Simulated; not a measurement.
# Na12Ge12Al12, r2SCAN: a self-consistent calculation at fixed positions

Program: an electronic-structure code (development build), plane waves with its own PAW datasets. The cell is a slab in vacuum. It was generated, and needn't be a real material.

## Input

Lengths are in Å, energies in eV and positions fractional. Keys for the starting density, mixing and convergence are left out.

```yaml
crystal:
  lattice:
    - [5.767357, 0.0, 0.0]
    - [2.916657, 8.17605, 0.0]
    - [0.0, 0.0, 23.689925]
  atoms:
    - { symbol: Na, position: [0.424776, 0.660404, 0.044746] }
    - { symbol: Na, position: [0.851376, 0.806157, 0.154588] }
    - { symbol: Na, position: [0.286442, 0.948626, 0.273353] }
    - { symbol: Na, position: [0.735487, 0.068214, 0.38477] }
    - { symbol: Na, position: [0.187528, 0.197057, 0.500623] }
    - { symbol: Na, position: [0.624749, 0.344043, 0.61893] }
    - { symbol: Na, position: [0.008879, 0.466661, 0.072329] }
    - { symbol: Na, position: [0.455029, 0.603336, 0.186461] }
    - { symbol: Na, position: [0.89549, 0.741714, 0.299336] }
    - { symbol: Na, position: [0.348761, 0.867067, 0.41415] }
    - { symbol: Na, position: [0.790666, 0.997002, 0.529472] }
    - { symbol: Na, position: [0.229352, 0.142048, 0.644343] }
    - { symbol: Ge, position: [0.601125, 0.326641, 0.092101] }
    - { symbol: Ge, position: [0.056427, 0.44811, 0.200643] }
    - { symbol: Ge, position: [0.464592, 0.591361, 0.315707] }
    - { symbol: Ge, position: [0.920732, 0.716675, 0.435321] }
    - { symbol: Ge, position: [0.366714, 0.869395, 0.54716] }
    - { symbol: Ge, position: [0.802183, 0.97944, 0.664843] }
    - { symbol: Ge, position: [0.853331, 0.813393, 0.027367] }
    - { symbol: Ge, position: [0.303206, 0.937914, 0.139364] }
    - { symbol: Ge, position: [0.731395, 0.083713, 0.250982] }
    - { symbol: Ge, position: [0.178587, 0.220631, 0.36909] }
    - { symbol: Ge, position: [0.620456, 0.340717, 0.480555] }
    - { symbol: Ge, position: [0.055708, 0.478569, 0.595101] }
    - { symbol: Al, position: [0.47651, 0.062247, 0.057323] }
    - { symbol: Al, position: [0.918967, 0.198881, 0.172902] }
    - { symbol: Al, position: [0.369034, 0.333108, 0.283833] }
    - { symbol: Al, position: [0.804508, 0.465522, 0.399518] }
    - { symbol: Al, position: [0.23967, 0.602083, 0.514362] }
    - { symbol: Al, position: [0.674271, 0.737345, 0.629281] }
    - { symbol: Al, position: [0.975197, 0.069264, 0.0544] }
    - { symbol: Al, position: [0.406058, 0.19905, 0.175123] }
    - { symbol: Al, position: [0.859459, 0.338672, 0.28618] }
    - { symbol: Al, position: [0.305755, 0.463742, 0.398641] }
    - { symbol: Al, position: [0.738326, 0.612282, 0.512938] }
    - { symbol: Al, position: [0.182428, 0.738392, 0.630258] }
kpoints:
  mp_grid: { grid: [4, 3, 1], shift: [0.0, 0.0, 0.0] }
magnetization:
  spin_polarized: false
scf:
  occupations: { method: gaussian, width: 0.0725 }
  lower_state_search: "off"
hamiltonian:
  pseudopotentials: { kind: paw }
  xc: r2scan
basis:
  ecutwfc: 500
```

## Result

- Free energy: -75987.1157 eV per cell, -2110.7532 eV per atom (its zero depends on the PAW datasets)
- Energy extrapolated to zero smearing: -75987.1101 eV per cell
- Valence electrons: 312
- k-points at the start of the run: 7
- Spin: not polarised

Electrons near each atom are the smooth valence density's integral over a sphere (radii in Å: Na 1.40, Ge 1.40, Al 1.40). The spheres may overlap, only waves up to 11 Å⁻¹ are summed, and the values aren't ionic charges.

| Atom | Electrons |
|---|---|
| Na 1 | 8.23 |
| Na 2 | 8.28 |
| Na 3 | 8.29 |
| Na 4 | 8.27 |
| Na 5 | 8.28 |
| Na 6 | 8.22 |
| Na 7 | 8.25 |
| Na 8 | 8.28 |
| Na 9 | 8.25 |
| Na 10 | 8.27 |
| Na 11 | 8.27 |
| Na 12 | 8.22 |
| Ge 13 | 12.96 |
| Ge 14 | 13.09 |
| Ge 15 | 13.04 |
| Ge 16 | 13.13 |
| Ge 17 | 12.98 |
| Ge 18 | 12.77 |
| Ge 19 | 12.78 |
| Ge 20 | 12.99 |
| Ge 21 | 13.13 |
| Ge 22 | 13.08 |
| Ge 23 | 12.99 |
| Ge 24 | 12.98 |
| Al 25 | 1.95 |
| Al 26 | 2.12 |
| Al 27 | 2.15 |
| Al 28 | 2.10 |
| Al 29 | 2.06 |
| Al 30 | 1.97 |
| Al 31 | 1.90 |
| Al 32 | 2.17 |
| Al 33 | 2.06 |
| Al 34 | 2.12 |
| Al 35 | 2.11 |
| Al 36 | 1.93 |

Long-wave Fourier components of the smooth valence density, as its integral over the cell times exp(-iG·r), in electrons:

| h k l | d, Å | Re | Im |
|---|---|---|---|
| 0 0 1 | 23.690 | -65.7 | -101 |
| 0 0 2 | 11.845 | 24.6 | -62.8 |
| 0 1 0 | 8.176 | 11.6 | 7.32 |
| 0 0 3 | 7.897 | 6.34 | -3.85 |
| 0 1 1 | 7.729 | -3.05 | 23.2 |
| 0 1 -1 | 7.729 | -17.7 | 7.41 |
| 0 1 2 | 6.729 | -8.63 | 7.58 |
| 0 1 -2 | 6.729 | -3.75 | 8.21 |
| 0 0 4 | 5.923 | -18.5 | -16.7 |
| 0 1 3 | 5.680 | 10.8 | 6.27 |
| 0 1 -3 | 5.680 | 4.07 | 5.18 |
| 1 1 0 | 5.446 | -4.75 | 13.2 |
| 1 0 0 | 5.432 | 3.56 | 9.00 |
| 1 1 1 | 5.307 | 0.57 | 0.35 |

This state isn't known to be the ground state.
